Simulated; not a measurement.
# SrTiO3, r2SCAN with spin-orbit coupling: a self-consistent calculation at fixed positions

Program: an electronic-structure code (development build), plane waves with its own PAW datasets. The cell matches entry 1512124 of the Crystallography Open Database, at 1.052 times its volume per atom.

## Input

Lengths are in Å, energies in eV and positions fractional. Keys for the starting density, mixing and convergence are left out.

```yaml
crystal:
  lattice:
    - [3.966121, 0.0, 0.0]
    - [0.0, 3.966121, 0.0]
    - [0.0, 0.0, 3.966121]
  atoms:
    - { symbol: Sr, position: [0.5, 0.5, 0.5] }
    - { symbol: Ti, position: [0.0, 0.0, 0.0], spin: 1, spin_axis: [0.0, 0.0, 1.0] }
    - { symbol: O, position: [0.5, 0.0, 0.0] }
    - { symbol: O, position: [0.0, 0.5, 0.0] }
    - { symbol: O, position: [0.0, 0.0, 0.5] }
kpoints:
  mp_grid: { grid: [5, 5, 5], shift: [0.5, 0.5, 0.5] }
magnetization:
  noncollinear: true
  spin_orbit: true
scf:
  occupations: { method: fermi_dirac }
hamiltonian:
  pseudopotentials: { kind: paw_fr }
  xc: r2scan
basis:
  ecutwfc: 500
```

## Result

- Free energy: -7769.4406 eV per cell, -1553.8881 eV per atom (its zero depends on the PAW datasets)
- Energy extrapolated to zero smearing: -7769.4406 eV per cell
- Valence electrons: 40
- k-points at the start of the run: 18
- Spin: spinor wavefunctions, with every site's spin moment under 0.01 μB

Electrons near each atom are the smooth valence density's integral over a sphere (radii in Å: Sr 1.40, Ti 1.40, O 0.95). The spheres may overlap, only waves up to 11 Å⁻¹ are summed, and the values aren't ionic charges.

| Atom | Electrons |
|---|---|
| Sr 1 | 8.01 |
| Ti 2 | 11.75 |
| O 3 | 5.74 |
| O 4 | 5.74 |
| O 5 | 5.74 |

Long-wave Fourier components of the smooth valence density, as its integral over the cell times exp(-iG·r), in electrons:

| h k l | d, Å | Re | Im |
|---|---|---|---|
| 0 0 1 | 3.966 | 7.64 | 0.00 |
| 0 1 0 | 3.966 | 7.64 | 0.00 |
| 1 0 0 | 3.966 | 7.64 | 0.00 |
| 0 1 1 | 2.804 | 6.64 | 0.00 |
| 0 1 -1 | 2.804 | 6.64 | 0.00 |
| 1 0 1 | 2.804 | 6.64 | 0.00 |
| 1 0 -1 | 2.804 | 6.64 | 0.00 |
| 1 1 0 | 2.804 | 6.64 | 0.00 |
| 1 -1 0 | 2.804 | 6.64 | 0.00 |
| 1 1 1 | 2.290 | -8.38 | 0.00 |
| 1 1 -1 | 2.290 | -8.38 | 0.00 |
| 1 -1 1 | 2.290 | -8.38 | 0.00 |
| 1 -1 -1 | 2.290 | -8.38 | 0.00 |
| 0 0 2 | 1.983 | 16.0 | 0.00 |

This state isn't known to be the ground state.
